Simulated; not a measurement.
# O4S4La4Cu4, a composed functional: a self-consistent calculation at fixed positions

Program: an electronic-structure code (development build), plane waves with its own PAW datasets. The cell is a slab in vacuum. It was generated, and needn't be a real material.

## Input

Lengths are in Å, energies in eV and positions fractional. Keys for the starting density, mixing and convergence are left out.

```yaml
crystal:
  lattice:
    - [3.930241, 0.0, 0.0]
    - [0.207317, -9.242087, 0.0]
    - [0.0, 0.0, 19.178235]
  atoms:
    - { symbol: O, position: [0.751234, 0.106356, 0.105332] }
    - { symbol: O, position: [0.695324, 0.270853, 0.294813] }
    - { symbol: O, position: [0.234563, 0.017535, 0.010777] }
    - { symbol: O, position: [0.243421, 0.181365, 0.194126] }
    - { symbol: S, position: [0.329596, 0.39829, 0.032154] }
    - { symbol: S, position: [0.240053, 0.561053, 0.243319] }
    - { symbol: S, position: [0.77344, 0.708105, 0.070145] }
    - { symbol: S, position: [0.658018, 0.910467, 0.281298] }
    - { symbol: La, position: [0.197231, 0.951432, 0.139483] }
    - { symbol: La, position: [0.179139, 0.162426, 0.327063] }
    - { symbol: La, position: [0.726789, 0.307392, 0.17695] }
    - { symbol: La, position: [0.684737, 0.490838, 0.352188] }
    - { symbol: Cu, position: [0.776659, 0.524187, 0.009014] }
    - { symbol: Cu, position: [0.742063, 0.694535, 0.200694] }
    - { symbol: Cu, position: [0.244036, 0.607601, 0.113452] }
    - { symbol: Cu, position: [0.185566, 0.7774, 0.30455] }
kpoints:
  mp_grid: { grid: [5, 2, 1], shift: [0.0, 0.5, 0.0] }
magnetization:
  spin_polarized: false
scf:
  occupations: { method: fermi_dirac }
  lower_state_search: "off"
hamiltonian:
  pseudopotentials: { kind: paw }
  xc: { exchange: { b88: 0.73, pbe: 0.27 }, correlation: lyp }
basis:
  ecutwfc: 420
```

## Result

- Free energy: -57484.8150 eV per cell, -3592.8009 eV per atom (its zero depends on the PAW datasets)
- Energy extrapolated to zero smearing: -57484.5857 eV per cell
- Valence electrons: 168
- k-points at the start of the run: 5
- Spin: not polarised

Electrons near each atom are the smooth valence density's integral over a sphere (radii in Å: O 0.95, S 1.32, La 1.40, Cu 1.40). The spheres may overlap, only waves up to 11 Å⁻¹ are summed, and the values aren't ionic charges.

| Atom | Electrons |
|---|---|
| O 1 | 5.56 |
| O 2 | 5.80 |
| O 3 | 5.23 |
| O 4 | 5.72 |
| S 5 | 5.26 |
| S 6 | 5.51 |
| S 7 | 5.55 |
| S 8 | 5.39 |
| La 9 | 8.22 |
| La 10 | 8.29 |
| La 11 | 8.38 |
| La 12 | 8.26 |
| Cu 13 | 18.74 |
| Cu 14 | 18.53 |
| Cu 15 | 18.68 |
| Cu 16 | 18.58 |

Long-wave Fourier components of the smooth valence density, as its integral over the cell times exp(-iG·r), in electrons:

| h k l | d, Å | Re | Im |
|---|---|---|---|
| 0 0 1 | 19.178 | 54.2 | -115 |
| 0 0 2 | 9.589 | -28.4 | -31.2 |
| 0 1 0 | 9.242 | -28.3 | 26.2 |
| 0 1 1 | 8.326 | 1.29 | 19.6 |
| 0 1 -1 | 8.326 | -41.3 | -0.12 |
| 0 1 2 | 6.654 | -4.49 | -2.53 |
| 0 1 -2 | 6.654 | -25.2 | -19.8 |
| 0 0 3 | 6.393 | 19.9 | -0.73 |
| 0 1 3 | 5.258 | -12.6 | 6.91 |
| 0 1 -3 | 5.258 | -4.68 | -11.6 |
| 0 0 4 | 4.795 | 5.53 | -23.9 |
| 0 2 0 | 4.621 | -4.83 | -29.5 |
| 0 2 1 | 4.492 | 4.29 | 3.06 |
| 0 2 -1 | 4.492 | 41.4 | -47.0 |

This state isn't known to be the ground state.
